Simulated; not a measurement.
# Os4Ir8, LDA with spin-orbit coupling: a self-consistent calculation at fixed positions

Program: an electronic-structure code (development build), plane waves with its own PAW datasets. The cell is a known structure type with other elements put in, at an estimated volume. It was generated, and needn't be a real material.

## Input

Lengths are in Å, energies in eV and positions fractional. Keys for the starting density, mixing and convergence are left out.

```yaml
crystal:
  lattice:
    - [5.215616, 0.0, 0.0]
    - [0.0, 5.215616, 0.0]
    - [0.0, 0.0, 5.215616]
  atoms:
    - { symbol: Os, position: [0.0, 0.0, 0.0] }
    - { symbol: Os, position: [0.5, 0.0, 0.5] }
    - { symbol: Os, position: [0.5, 0.5, 0.0] }
    - { symbol: Os, position: [0.0, 0.5, 0.5] }
    - { symbol: Ir, position: [0.625, 0.625, 0.625] }
    - { symbol: Ir, position: [0.875, 0.375, 0.125] }
    - { symbol: Ir, position: [0.125, 0.875, 0.375] }
    - { symbol: Ir, position: [0.375, 0.125, 0.875] }
    - { symbol: Ir, position: [0.375, 0.375, 0.375] }
    - { symbol: Ir, position: [0.125, 0.625, 0.875] }
    - { symbol: Ir, position: [0.875, 0.125, 0.625] }
    - { symbol: Ir, position: [0.625, 0.875, 0.125] }
kpoints:
  mp_grid: { grid: [4, 4, 4], shift: [0.5, 0.5, 0.5] }
magnetization:
  noncollinear: true
  spin_orbit: true
scf:
  occupations: { method: fermi_dirac }
hamiltonian:
  pseudopotentials: { kind: paw_fr }
  xc: lda
basis:
  ecutwfc: 420
```

## Result

- Free energy: -138091.3556 eV per cell, -11507.6130 eV per atom (its zero depends on the PAW datasets)
- Energy extrapolated to zero smearing: -138091.2031 eV per cell
- Valence electrons: 200
- k-points at the start of the run: 4
- Spin: spinor wavefunctions, with every site's spin moment under 0.01 μB

Electrons near each atom are the smooth valence density's integral over a sphere (radii in Å: Os 1.40, Ir 1.40). The spheres may overlap, only waves up to 11 Å⁻¹ are summed, and the values aren't ionic charges.

| Atom | Electrons |
|---|---|
| Os 1 | 17.71 |
| Os 2 | 17.71 |
| Os 3 | 17.71 |
| Os 4 | 17.71 |
| Ir 5 | 17.77 |
| Ir 6 | 17.77 |
| Ir 7 | 17.77 |
| Ir 8 | 17.77 |
| Ir 9 | 17.77 |
| Ir 10 | 17.77 |
| Ir 11 | 17.77 |
| Ir 12 | 17.77 |

Long-wave Fourier components of the smooth valence density, as its integral over the cell times exp(-iG·r), in electrons:

| h k l | d, Å | Re | Im |
|---|---|---|---|
| 1 1 1 | 3.011 | 8.34 | 0.00 |
| 1 1 -1 | 3.011 | 8.34 | 0.00 |
| 1 -1 1 | 3.011 | 8.34 | 0.00 |
| 1 -1 -1 | 3.011 | 8.34 | 0.00 |
| 0 0 2 | 2.608 | 31.4 | 0.00 |
| 0 2 0 | 2.608 | 31.4 | 0.00 |
| 2 0 0 | 2.608 | 31.4 | 0.00 |
| 0 2 1 | 2.333 | 41.8 | 0.00 |
| 0 2 -1 | 2.333 | -41.8 | 0.00 |
| 1 0 2 | 2.333 | 41.8 | 0.00 |
| 1 0 -2 | 2.333 | -41.8 | 0.00 |
| 2 1 0 | 2.333 | 41.8 | 0.00 |
| 2 -1 0 | 2.333 | -41.8 | 0.00 |
| 1 1 2 | 2.129 | -25.6 | 0.00 |

This state isn't known to be the ground state.
